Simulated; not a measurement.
# La4Mg2Sn2, r2SCAN: a self-consistent calculation at fixed positions

Program: an electronic-structure code (development build), plane waves with its own PAW datasets. The cell is a known structure type with other elements put in, then strained and with its atoms displaced. It was generated, and needn't be a real material.

## Input

Lengths are in Å, energies in eV and positions fractional. Keys for the starting density, mixing and convergence are left out.

```yaml
crystal:
  lattice:
    - [5.513129, -0.089675, 0.079577]
    - [-2.834225, 4.5877, -0.010371]
    - [0.15912, 0.067923, 10.237455]
  atoms:
    - { symbol: La, position: [0.32276, 0.66464, 0.558902] }
    - { symbol: La, position: [0.703596, 0.438167, 0.078667] }
    - { symbol: La, position: [0.289591, 0.69842, 0.920272] }
    - { symbol: La, position: [0.762586, 0.386372, 0.393778] }
    - { symbol: Mg, position: [0.077779, 0.068453, 0.249188] }
    - { symbol: Mg, position: [0.010395, 0.030253, 0.733674] }
    - { symbol: Sn, position: [0.302462, 0.641504, 0.223468] }
    - { symbol: Sn, position: [0.659316, 0.327361, 0.762022] }
kpoints:
  mp_grid: { grid: [4, 4, 2], shift: [0.5, 0.5, 0.5] }
magnetization:
  spin_polarized: false
scf:
  occupations: { method: gaussian, width: 0.047 }
  lower_state_search: "off"
hamiltonian:
  pseudopotentials: { kind: paw }
  xc: r2scan
basis:
  ecutwfc: 500
```

## Result

- Free energy: -40990.1693 eV per cell, -5123.7712 eV per atom (its zero depends on the PAW datasets)
- Energy extrapolated to zero smearing: -40990.1641 eV per cell
- Valence electrons: 92
- k-points at the start of the run: 16
- Spin: not polarised

Electrons near each atom are the smooth valence density's integral over a sphere (radii in Å: La 1.40, Mg 1.40, Sn 1.40). The spheres may overlap, only waves up to 11 Å⁻¹ are summed, and the values aren't ionic charges.

| Atom | Electrons |
|---|---|
| La 1 | 8.23 |
| La 2 | 8.33 |
| La 3 | 8.27 |
| La 4 | 8.31 |
| Mg 5 | 8.92 |
| Mg 6 | 8.78 |
| Sn 7 | 12.44 |
| Sn 8 | 12.28 |

Long-wave Fourier components of the smooth valence density, as its integral over the cell times exp(-iG·r), in electrons:

| h k l | d, Å | Re | Im |
|---|---|---|---|
| 0 0 1 | 10.233 | 2.68 | -2.43 |
| 0 0 2 | 5.117 | -23.8 | -1.60 |
| 1 -1 0 | 4.782 | -9.98 | -1.99 |
| 1 0 0 | 4.641 | 0.37 | -5.03 |
| 0 1 0 | 4.541 | -13.0 | -1.02 |
| 1 -1 1 | 4.364 | 6.56 | -3.92 |
| 1 -1 -1 | 4.301 | -7.61 | -2.86 |
| 1 0 1 | 4.280 | -12.7 | -3.27 |
| 1 0 -1 | 4.176 | 7.59 | 1.94 |
| 0 1 1 | 4.172 | 4.52 | 7.85 |
| 0 1 -1 | 4.129 | -9.31 | -3.59 |
| 1 -1 2 | 3.527 | -7.24 | -4.45 |
| 1 0 2 | 3.495 | -12.9 | 3.19 |
| 1 -1 -2 | 3.461 | -14.7 | 6.47 |

This state isn't known to be the ground state.
